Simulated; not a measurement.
# F8Li4Cs4, a composed functional: a self-consistent calculation at fixed positions

Program: an electronic-structure code (development build), plane waves with its own PAW datasets. The cell is a known structure type with other elements put in, at an estimated volume, with no exact symmetry. It was generated, and needn't be a real material.

## Input

Lengths are in Å, energies in eV and positions fractional. Keys for the starting density, mixing and convergence are left out.

```yaml
crystal:
  lattice:
    - [6.02541738, -0.22345657, -0.0841783]
    - [3.2291008, -5.68437639, -0.18675249]
    - [0.2304971, -0.20760291, -8.01672984]
  atoms:
    - { symbol: F, position: [0.656607, 0.679266, 0.745543] }
    - { symbol: F, position: [0.347398, 0.330604, 0.244709] }
    - { symbol: Li, position: [0.453756, 0.585714, 0.641126] }
    - { symbol: Li, position: [0.961814, 0.580315, 0.861277] }
    - { symbol: Li, position: [0.538874, 0.41437, 0.362917] }
    - { symbol: Li, position: [0.03642, 0.429744, 0.139026] }
    - { symbol: Cs, position: [0.660226, 0.182565, 0.922843] }
    - { symbol: Cs, position: [0.168093, 0.176411, 0.571544] }
    - { symbol: Cs, position: [0.346673, 0.819837, 0.068857] }
    - { symbol: Cs, position: [0.847106, 0.819801, 0.419904] }
    - { symbol: F, position: [0.157696, 0.70238, 0.749155] }
    - { symbol: F, position: [0.845302, 0.306528, 0.246997] }
    - { symbol: F, position: [0.591619, 0.297243, 0.575476] }
    - { symbol: F, position: [0.114937, 0.290644, 0.925053] }
    - { symbol: F, position: [0.407063, 0.703321, 0.4211] }
    - { symbol: F, position: [0.892085, 0.699705, 0.076371] }
kpoints:
  mp_grid: { grid: [4, 3, 3], shift: [0.0, 0.0, 0.0] }
magnetization:
  spin_polarized: false
scf:
  occupations: { method: fermi_dirac }
  lower_state_search: "off"
hamiltonian:
  pseudopotentials: { kind: paw }
  xc: { exchange: pbe, correlation: lyp }
basis:
  ecutwfc: 420
```

## Result

- Free energy: -29981.6921 eV per cell, -1873.8558 eV per atom (its zero depends on the PAW datasets)
- Energy extrapolated to zero smearing: -29981.6921 eV per cell
- Valence electrons: 104
- k-points at the start of the run: 19
- Spin: not polarised

Electrons near each atom are the smooth valence density's integral over a sphere (radii in Å: F 0.96, Li 1.40, Cs 1.40). The spheres may overlap, only waves up to 11 Å⁻¹ are summed, and the values aren't ionic charges.

| Atom | Electrons |
|---|---|
| F 1 | 6.70 |
| F 2 | 6.71 |
| Li 3 | 4.96 |
| Li 4 | 4.72 |
| Li 5 | 5.00 |
| Li 6 | 5.35 |
| Cs 7 | 6.71 |
| Cs 8 | 6.70 |
| Cs 9 | 6.71 |
| Cs 10 | 6.70 |
| F 11 | 6.71 |
| F 12 | 6.70 |
| F 13 | 6.74 |
| F 14 | 6.74 |
| F 15 | 6.74 |
| F 16 | 6.77 |

Long-wave Fourier components of the smooth valence density, as its integral over the cell times exp(-iG·r), in electrons:

| h k l | d, Å | Re | Im |
|---|---|---|---|
| 0 0 1 | 8.005 | 0.32 | -0.17 |
| 0 1 0 | 5.556 | -15.9 | 0.36 |
| 1 1 0 | 5.457 | 0.86 | 0.16 |
| 1 0 0 | 5.128 | -1.27 | -0.49 |
| 0 1 1 | 4.674 | -7.06 | 0.65 |
| 1 1 1 | 4.641 | -13.1 | -0.10 |
| 0 1 -1 | 4.461 | 6.87 | -1.28 |
| 1 1 -1 | 4.387 | -14.7 | -0.40 |
| 1 0 1 | 4.340 | 14.7 | -0.38 |
| 1 0 -1 | 4.297 | 13.0 | 0.39 |
| 0 0 2 | 4.003 | -1.09 | -0.38 |
| 0 1 2 | 3.327 | 10.0 | 0.16 |
| 1 1 2 | 3.325 | -2.49 | 0.30 |
| 1 2 0 | 3.263 | 1.97 | -0.59 |

This state isn't known to be the ground state.
